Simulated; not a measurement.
# Cs3Cl6Sc, PBE: a self-consistent calculation at fixed positions

Program: an electronic-structure code (development build), plane waves with its own PAW datasets. The cell is strained, with displaced atoms. It was generated, and needn't be a real material.

## Input

Lengths are in Å, energies in eV and positions fractional. Keys for the starting density, mixing and convergence are left out.

```yaml
crystal:
  lattice:
    - [0.000644, 5.425638, 5.393775]
    - [5.329958, -0.023924, 5.418343]
    - [5.353309, 5.473557, -0.047275]
  atoms:
    - { symbol: Cs, position: [0.26256, 0.245351, 0.245719] }
    - { symbol: Cs, position: [0.760718, 0.74755, 0.738705] }
    - { symbol: Cs, position: [0.510505, 0.502111, 0.493121] }
    - { symbol: Cl, position: [0.247911, 0.754427, 0.763433] }
    - { symbol: Cl, position: [0.773336, 0.229116, 0.762401] }
    - { symbol: Cl, position: [0.755645, 0.225712, 0.247413] }
    - { symbol: Cl, position: [0.243414, 0.763432, 0.226219] }
    - { symbol: Cl, position: [0.765224, 0.756357, 0.226507] }
    - { symbol: Cl, position: [0.250286, 0.237781, 0.756294] }
    - { symbol: Sc, position: [0.003304, 0.001317, 0.002298] }
kpoints:
  mp_grid: { grid: [3, 3, 3], shift: [0.0, 0.5, 0.5] }
magnetization:
  spin_polarized: false
scf:
  occupations: { method: fermi_dirac }
  lower_state_search: "off"
hamiltonian:
  pseudopotentials: { kind: paw }
  xc: pbe
basis:
  ecutwfc: 420
```

## Result

- Free energy: -25643.9303 eV per cell, -2564.3930 eV per atom (its zero depends on the PAW datasets)
- Energy extrapolated to zero smearing: -25643.9303 eV per cell
- Valence electrons: 80
- k-points at the start of the run: 14
- Spin: not polarised

Electrons near each atom are the smooth valence density's integral over a sphere (radii in Å: Cs 1.40, Cl 1.28, Sc 1.40). The spheres may overlap, only waves up to 11 Å⁻¹ are summed, and the values aren't ionic charges.

| Atom | Electrons |
|---|---|
| Cs 1 | 6.67 |
| Cs 2 | 6.67 |
| Cs 3 | 6.88 |
| Cl 4 | 6.26 |
| Cl 5 | 6.25 |
| Cl 6 | 6.27 |
| Cl 7 | 6.25 |
| Cl 8 | 6.26 |
| Cl 9 | 6.24 |
| Sc 10 | 9.39 |

Long-wave Fourier components of the smooth valence density, as its integral over the cell times exp(-iG·r), in electrons:

| h k l | d, Å | Re | Im |
|---|---|---|---|
| 0 0 1 | 6.292 | 5.25 | -0.32 |
| 0 1 0 | 6.256 | 5.62 | 0.15 |
| 1 1 1 | 6.220 | 5.45 | -0.09 |
| 1 0 0 | 6.219 | 4.35 | 0.15 |
| 1 0 1 | 5.461 | 14.6 | -0.42 |
| 1 1 0 | 5.429 | 14.3 | 0.49 |
| 0 1 1 | 5.341 | 14.3 | 0.32 |
| 0 1 -1 | 3.876 | 11.8 | 0.91 |
| 1 1 2 | 3.827 | 11.6 | 0.52 |
| 2 1 1 | 3.825 | 11.4 | -0.88 |
| 1 0 -1 | 3.816 | 11.3 | -1.69 |
| 1 -1 0 | 3.810 | 11.5 | -0.41 |
| 1 2 1 | 3.800 | 11.5 | -1.26 |
| 1 0 2 | 3.302 | 2.56 | -0.44 |

This state isn't known to be the ground state.
